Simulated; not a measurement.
# La4Hg2As4, a composed functional: a self-consistent calculation at fixed positions

Program: an electronic-structure code (development build), plane waves with its own PAW datasets. The cell is a known structure type with other elements put in, then strained and with its atoms displaced. It was generated, and needn't be a real material.

## Input

Lengths are in Å, energies in eV and positions fractional. Keys for the starting density, mixing and convergence are left out.

```yaml
crystal:
  lattice:
    - [4.594117, -0.124393, -0.07827]
    - [2.534908, -8.92745, -0.200656]
    - [0.129506, -0.139771, -7.698543]
  atoms:
    - { symbol: La, position: [0.296669, 0.413829, 0.427783] }
    - { symbol: La, position: [0.714574, 0.60322, 0.92865] }
    - { symbol: La, position: [0.481588, 0.05687, 0.773525] }
    - { symbol: La, position: [0.554641, 0.938687, 0.232072] }
    - { symbol: Hg, position: [0.0605, 0.814568, 0.602924] }
    - { symbol: Hg, position: [0.85829, 0.200309, 0.105523] }
    - { symbol: As, position: [0.064343, 0.877716, 0.972123] }
    - { symbol: As, position: [0.924044, 0.119328, 0.478017] }
    - { symbol: As, position: [0.335809, 0.368311, 0.01524] }
    - { symbol: As, position: [0.680844, 0.635946, 0.497585] }
kpoints:
  mp_grid: { grid: [4, 2, 3], shift: [0.5, 0.0, 0.0] }
magnetization:
  spin_polarized: false
scf:
  occupations: { method: gaussian, width: 0.013 }
  lower_state_search: "off"
hamiltonian:
  pseudopotentials: { kind: paw }
  xc: { exchange: rpw86, correlation: lda }
basis:
  ecutwfc: 420
```

## Result

- Free energy: -73175.9145 eV per cell, -7317.5914 eV per atom (its zero depends on the PAW datasets)
- Energy extrapolated to zero smearing: -73175.9135 eV per cell
- Valence electrons: 144
- k-points at the start of the run: 12
- Spin: not polarised

Electrons near each atom are the smooth valence density's integral over a sphere (radii in Å: La 1.40, Hg 1.40, As 1.40). The spheres may overlap, only waves up to 11 Å⁻¹ are summed, and the values aren't ionic charges.

| Atom | Electrons |
|---|---|
| La 1 | 8.15 |
| La 2 | 8.15 |
| La 3 | 8.22 |
| La 4 | 8.21 |
| Hg 5 | 18.65 |
| Hg 6 | 18.71 |
| As 7 | 14.15 |
| As 8 | 14.05 |
| As 9 | 14.14 |
| As 10 | 14.08 |

Long-wave Fourier components of the smooth valence density, as its integral over the cell times exp(-iG·r), in electrons:

| h k l | d, Å | Re | Im |
|---|---|---|---|
| 0 1 0 | 8.851 | 16.9 | 0.94 |
| 0 0 1 | 7.692 | 2.09 | -1.37 |
| 0 1 1 | 5.909 | -21.1 | -17.1 |
| 0 1 -1 | 5.708 | 22.3 | -22.0 |
| 1 1 0 | 4.499 | 23.9 | 8.92 |
| 0 2 0 | 4.426 | -10.8 | 2.07 |
| 1 0 0 | 4.385 | 19.7 | 9.46 |
| 1 1 1 | 3.954 | -5.64 | 5.36 |
| 0 2 1 | 3.895 | -3.31 | 22.5 |
| 1 0 1 | 3.846 | 3.42 | -3.62 |
| 0 0 2 | 3.846 | 49.2 | -14.1 |
| 1 1 -1 | 3.816 | 8.11 | 8.83 |
| 0 2 -1 | 3.779 | 1.48 | 20.4 |
| 1 0 -1 | 3.773 | -14.2 | -10.8 |

This state isn't known to be the ground state.
